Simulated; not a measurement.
# Sm2Cs2Cd2Se6, PBE: a self-consistent calculation at fixed positions

Program: an electronic-structure code (development build), plane waves with its own PAW datasets. The cell matches entry 4313791 of the Crystallography Open Database, at 1.013 times its volume per atom.

## Input

Lengths are in Å, energies in eV and positions fractional. Keys for the starting density, mixing and convergence are left out.

```yaml
crystal:
  lattice:
    - [4.318551, 0.0, 0.0]
    - [2.159276, -7.924609, 0.0]
    - [0.0, 0.0, -11.250632]
  atoms:
    - { symbol: Sm, position: [0.0, 0.0, 0.0] }
    - { symbol: Sm, position: [0.0, 0.0, 0.5] }
    - { symbol: Cs, position: [0.74249, 0.51502, 0.75] }
    - { symbol: Cs, position: [0.25751, 0.48498, 0.25] }
    - { symbol: Cd, position: [0.45927, 0.08146, 0.75] }
    - { symbol: Cd, position: [0.54073, 0.91854, 0.25] }
    - { symbol: Se, position: [0.37827, 0.24346, 0.9512] }
    - { symbol: Se, position: [0.62173, 0.75654, 0.4512] }
    - { symbol: Se, position: [0.62173, 0.75654, 0.0488] }
    - { symbol: Se, position: [0.37827, 0.24346, 0.5488] }
    - { symbol: Se, position: [0.06034, 0.87932, 0.75] }
    - { symbol: Se, position: [0.93966, 0.12068, 0.25] }
kpoints:
  mp_grid: { grid: [4, 3, 2], shift: [0.5, 0.5, 0.5] }
magnetization:
  spin_polarized: false
scf:
  occupations: { method: fermi_dirac }
  lower_state_search: "off"
hamiltonian:
  pseudopotentials: { kind: paw }
  xc: pbe
basis:
  ecutwfc: 420
```

## Result

- Free energy: -77161.0698 eV per cell, -6430.0891 eV per atom (its zero depends on the PAW datasets)
- Energy extrapolated to zero smearing: -77160.2573 eV per cell
- Valence electrons: 186
- k-points at the start of the run: 6
- Spin: not polarised

Electrons near each atom are the smooth valence density's integral over a sphere (radii in Å: Sm 1.40, Cs 1.40, Cd 1.40, Se 1.40). The spheres may overlap, only waves up to 11 Å⁻¹ are summed, and the values aren't ionic charges.

| Atom | Electrons |
|---|---|
| Sm 1 | 13.62 |
| Sm 2 | 13.62 |
| Cs 3 | 6.70 |
| Cs 4 | 6.70 |
| Cd 5 | 18.82 |
| Cd 6 | 18.82 |
| Se 7 | 15.04 |
| Se 8 | 15.04 |
| Se 9 | 15.04 |
| Se 10 | 15.04 |
| Se 11 | 15.08 |
| Se 12 | 15.08 |

Long-wave Fourier components of the smooth valence density, as its integral over the cell times exp(-iG·r), in electrons:

| h k l | d, Å | Re | Im |
|---|---|---|---|
| 0 1 0 | 7.925 | 70.6 | 0.00 |
| 0 1 1 | 6.479 | 14.0 | 0.00 |
| 0 1 -1 | 6.479 | -14.0 | 0.00 |
| 0 0 2 | 5.625 | -3.54 | 0.00 |
| 0 1 2 | 4.587 | -12.3 | 0.00 |
| 0 1 -2 | 4.587 | -12.3 | 0.00 |
| 1 0 0 | 4.167 | -22.5 | 0.00 |
| 1 1 0 | 4.167 | -22.5 | 0.00 |
| 0 2 0 | 3.962 | -2.44 | 0.00 |
| 1 0 1 | 3.907 | 18.7 | 0.00 |
| 1 0 -1 | 3.907 | -18.7 | 0.00 |
| 1 1 1 | 3.907 | -18.7 | 0.00 |
| 1 1 -1 | 3.907 | 18.7 | 0.00 |
| 0 2 1 | 3.737 | 4.06 | 0.00 |

This state isn't known to be the ground state.
